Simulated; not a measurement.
# Ni4Si2O8, PBE: a self-consistent calculation at fixed positions

Program: an electronic-structure code (development build), plane waves with its own PAW datasets. The cell is disordered. It was generated, and needn't be a real material.

## Input

Lengths are in Å, energies in eV and positions fractional. Keys for the starting density, mixing and convergence are left out.

```yaml
crystal:
  lattice:
    - [5.077871, -0.39067, 0.88006]
    - [-0.455214, 5.344695, 0.375631]
    - [0.074947, -0.428858, 5.022684]
  atoms:
    - { symbol: Ni, position: [0.593158, 0.065139, 0.878323] }
    - { symbol: Ni, position: [0.090352, 0.981882, 0.869204] }
    - { symbol: Ni, position: [0.944387, 0.553533, 0.276706] }
    - { symbol: Ni, position: [0.176619, 0.000502, 0.352701] }
    - { symbol: Si, position: [0.713382, 0.633089, 0.893048] }
    - { symbol: Si, position: [0.214536, 0.589496, 0.640251] }
    - { symbol: O, position: [0.939758, 0.341697, 0.905934] }
    - { symbol: O, position: [0.47203, 0.669745, 0.269351] }
    - { symbol: O, position: [0.611141, 0.392622, 0.589749] }
    - { symbol: O, position: [0.77227, 0.890568, 0.220148] }
    - { symbol: O, position: [0.60288, 0.786541, 0.557622] }
    - { symbol: O, position: [0.914905, 0.25169, 0.568988] }
    - { symbol: O, position: [0.241748, 0.342967, 0.029543] }
    - { symbol: O, position: [0.586555, 0.112338, 0.401091] }
kpoints:
  mp_grid: { grid: [4, 4, 4], shift: [0.0, 0.5, 0.5] }
magnetization:
  spin_polarized: false
scf:
  occupations: { method: fermi_dirac }
  lower_state_search: "off"
hamiltonian:
  pseudopotentials: { kind: paw }
  xc: pbe
basis:
  ecutwfc: 420
```

## Result

- Free energy: -29140.1017 eV per cell, -2081.4358 eV per atom (its zero depends on the PAW datasets)
- Energy extrapolated to zero smearing: -29139.8685 eV per cell
- Valence electrons: 128
- k-points at the start of the run: 32
- Spin: not polarised

Electrons near each atom are the smooth valence density's integral over a sphere (radii in Å: Ni 1.38, Si 1.40, O 0.95). The spheres may overlap, only waves up to 11 Å⁻¹ are summed, and the values aren't ionic charges.

| Atom | Electrons |
|---|---|
| Ni 1 | 17.42 |
| Ni 2 | 17.65 |
| Ni 3 | 17.56 |
| Ni 4 | 17.35 |
| Si 5 | 3.57 |
| Si 6 | 3.34 |
| O 7 | 5.60 |
| O 8 | 5.53 |
| O 9 | 5.51 |
| O 10 | 5.53 |
| O 11 | 5.55 |
| O 12 | 5.51 |
| O 13 | 5.45 |
| O 14 | 5.41 |

Long-wave Fourier components of the smooth valence density, as its integral over the cell times exp(-iG·r), in electrons:

| h k l | d, Å | Re | Im |
|---|---|---|---|
| 0 1 0 | 5.319 | 24.8 | -3.88 |
| 1 0 0 | 5.019 | 14.8 | 4.30 |
| 0 0 1 | 4.949 | 1.90 | -7.12 |
| 1 -1 0 | 3.950 | -6.99 | -12.7 |
| 1 0 1 | 3.916 | -1.77 | -13.1 |
| 0 1 1 | 3.645 | 23.4 | 8.78 |
| 0 1 -1 | 3.602 | -6.21 | -20.0 |
| 1 1 0 | 3.410 | -5.58 | -11.5 |
| 1 -1 1 | 3.324 | -8.00 | 5.10 |
| 1 0 -1 | 3.230 | 8.83 | 8.18 |
| 1 1 1 | 3.007 | -11.2 | 27.6 |
| 1 -1 -1 | 2.895 | 9.28 | 6.06 |
| 0 2 0 | 2.659 | 33.4 | -5.87 |
| 1 1 -1 | 2.644 | 0.47 | -1.39 |

This state isn't known to be the ground state.
